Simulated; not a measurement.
# MnI2In7, r2SCAN: a self-consistent calculation at fixed positions

Program: an electronic-structure code (development build), plane waves with its own PAW datasets. The cell is a crystal's, with a point defect. It was generated, and needn't be a real material.

## Input

Lengths are in Å, energies in eV and positions fractional. Keys for the starting density, mixing and convergence are left out.

```yaml
crystal:
  lattice:
    - [4.609196, 5.9739, 0.027247]
    - [4.579024, -5.950648, 0.016898]
    - [1.565143, -0.001688, -6.539166]
  atoms:
    - { symbol: Mn, position: [0.315435, 0.683508, 0.502831] }
    - { symbol: I, position: [0.258274, 0.238016, 0.090667] }
    - { symbol: I, position: [0.754258, 0.75414, 0.904903] }
    - { symbol: In, position: [0.976568, 0.977446, 0.997415] }
    - { symbol: In, position: [0.42399, 0.416355, 0.79756] }
    - { symbol: In, position: [0.612385, 0.583767, 0.193527] }
    - { symbol: In, position: [0.436948, 0.068632, 0.28843] }
    - { symbol: In, position: [0.92507, 0.597256, 0.714765] }
    - { symbol: In, position: [0.567097, 0.904429, 0.730145] }
    - { symbol: In, position: [0.092693, 0.408694, 0.298269] }
kpoints:
  mp_grid: { grid: [3, 3, 3], shift: [0.0, 0.0, 0.5] }
magnetization:
  spin_polarized: false
scf:
  occupations: { method: gaussian, width: 0.0464 }
  lower_state_search: "off"
hamiltonian:
  pseudopotentials: { kind: paw }
  xc: r2scan
basis:
  ecutwfc: 500
```

## Result

- Free energy: -58217.4901 eV per cell, -5821.7490 eV per atom (its zero depends on the PAW datasets)
- Energy extrapolated to zero smearing: -58217.4852 eV per cell
- Valence electrons: 140
- k-points at the start of the run: 14
- Spin: not polarised

Electrons near each atom are the smooth valence density's integral over a sphere (radii in Å: Mn 1.40, I 1.40, In 1.40). The spheres may overlap, only waves up to 11 Å⁻¹ are summed, and the values aren't ionic charges.

| Atom | Electrons |
|---|---|
| Mn 1 | 13.95 |
| I 2 | 15.71 |
| I 3 | 16.16 |
| In 4 | 11.81 |
| In 5 | 11.76 |
| In 6 | 11.90 |
| In 7 | 11.47 |
| In 8 | 11.62 |
| In 9 | 11.60 |
| In 10 | 11.50 |

Long-wave Fourier components of the smooth valence density, as its integral over the cell times exp(-iG·r), in electrons:

| h k l | d, Å | Re | Im |
|---|---|---|---|
| 1 0 0 | 7.174 | -14.9 | -9.74 |
| 0 1 0 | 7.138 | -11.9 | 16.5 |
| 0 0 1 | 6.547 | 19.5 | 1.47 |
| 1 -1 0 | 5.962 | 29.6 | 7.32 |
| 1 0 1 | 5.344 | -13.8 | 15.5 |
| 0 1 1 | 5.335 | -14.7 | -10.9 |
| 1 1 0 | 4.473 | -34.2 | 2.28 |
| 1 0 -1 | 4.450 | 29.1 | 14.8 |
| 0 1 -1 | 4.437 | 36.7 | -8.35 |
| 1 -1 -1 | 4.412 | 50.8 | -12.6 |
| 1 -1 1 | 4.404 | 49.7 | -10.1 |
| 1 1 1 | 4.162 | -28.8 | 3.84 |
| 2 -1 0 | 3.640 | 9.67 | 7.74 |
| 1 -2 0 | 3.625 | 1.94 | 4.44 |

This state isn't known to be the ground state.
